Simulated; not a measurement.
# PrN, r2SCAN: a self-consistent calculation at fixed positions

Program: an electronic-structure code (development build), plane waves with its own PAW datasets. The cell is a slab in vacuum. It was generated, and needn't be a real material.

## Input

Lengths are in Å, energies in eV and positions fractional. Keys for the starting density, mixing and convergence are left out.

```yaml
crystal:
  lattice:
    - [3.613092, 0.0, 0.0]
    - [1.739443, -3.139957, 0.0]
    - [0.0, 0.0, 18.464247]
  atoms:
    - { symbol: Pr, position: [0.570972, 0.595203, 0.043282] }
    - { symbol: "N", position: [0.249961, 0.264645, 0.124782] }
kpoints:
  mp_grid: { grid: [6, 6, 1], shift: [0.5, 0.5, 0.0] }
magnetization:
  spin_polarized: true
scf:
  occupations: { method: fermi_dirac, width: 0.0123 }
hamiltonian:
  pseudopotentials: { kind: paw }
  xc: r2scan
basis:
  ecutwfc: 500
```

## Result

- Free energy: -7331.9683 eV per cell, -3665.9841 eV per atom (its zero depends on the PAW datasets)
- Energy extrapolated to zero smearing: -7331.9683 eV per cell
- Valence electrons: 18
- k-points at the start of the run: 18
- Spin: collinear
- Total spin moment of the cell: about 2.0 μB

Electrons near each atom are the smooth valence density's integral over a sphere (radii in Å: Pr 1.40, N 1.02). The spheres may overlap, only waves up to 11 Å⁻¹ are summed, and the values aren't ionic charges. The spin moments are the program's own, from other spheres that don't overlap.

| Atom | Electrons | Spin moment, μB |
|---|---|---|
| Pr 1 | 10.45 | 2.16 |
| N 2 | 4.43 | -0.80 |

Long-wave Fourier components of the smooth valence density, as its integral over the cell times exp(-iG·r), in electrons:

| h k l | d, Å | Re | Im |
|---|---|---|---|
| 0 0 1 | 18.464 | 15.6 | -7.00 |
| 0 0 2 | 9.232 | 9.84 | -11.0 |
| 0 0 3 | 6.155 | 3.67 | -10.8 |
| 0 0 4 | 4.616 | -0.26 | -7.80 |
| 0 0 5 | 3.693 | -1.25 | -4.45 |
| 1 0 0 | 3.160 | -5.40 | -0.93 |
| 0 1 0 | 3.140 | -5.23 | -0.18 |
| 1 0 1 | 3.115 | -6.89 | 1.41 |
| 1 0 -1 | 3.115 | -3.35 | -1.46 |
| 1 1 0 | 3.103 | -0.58 | -4.72 |
| 0 1 1 | 3.095 | -6.44 | 2.21 |
| 0 1 -1 | 3.095 | -3.32 | -0.85 |
| 0 0 6 | 3.077 | -0.42 | -2.53 |
| 1 1 1 | 3.060 | -0.80 | -2.91 |

This state isn't known to be the ground state. An open f shell has many self-consistent states, and a run often ends in a higher one.
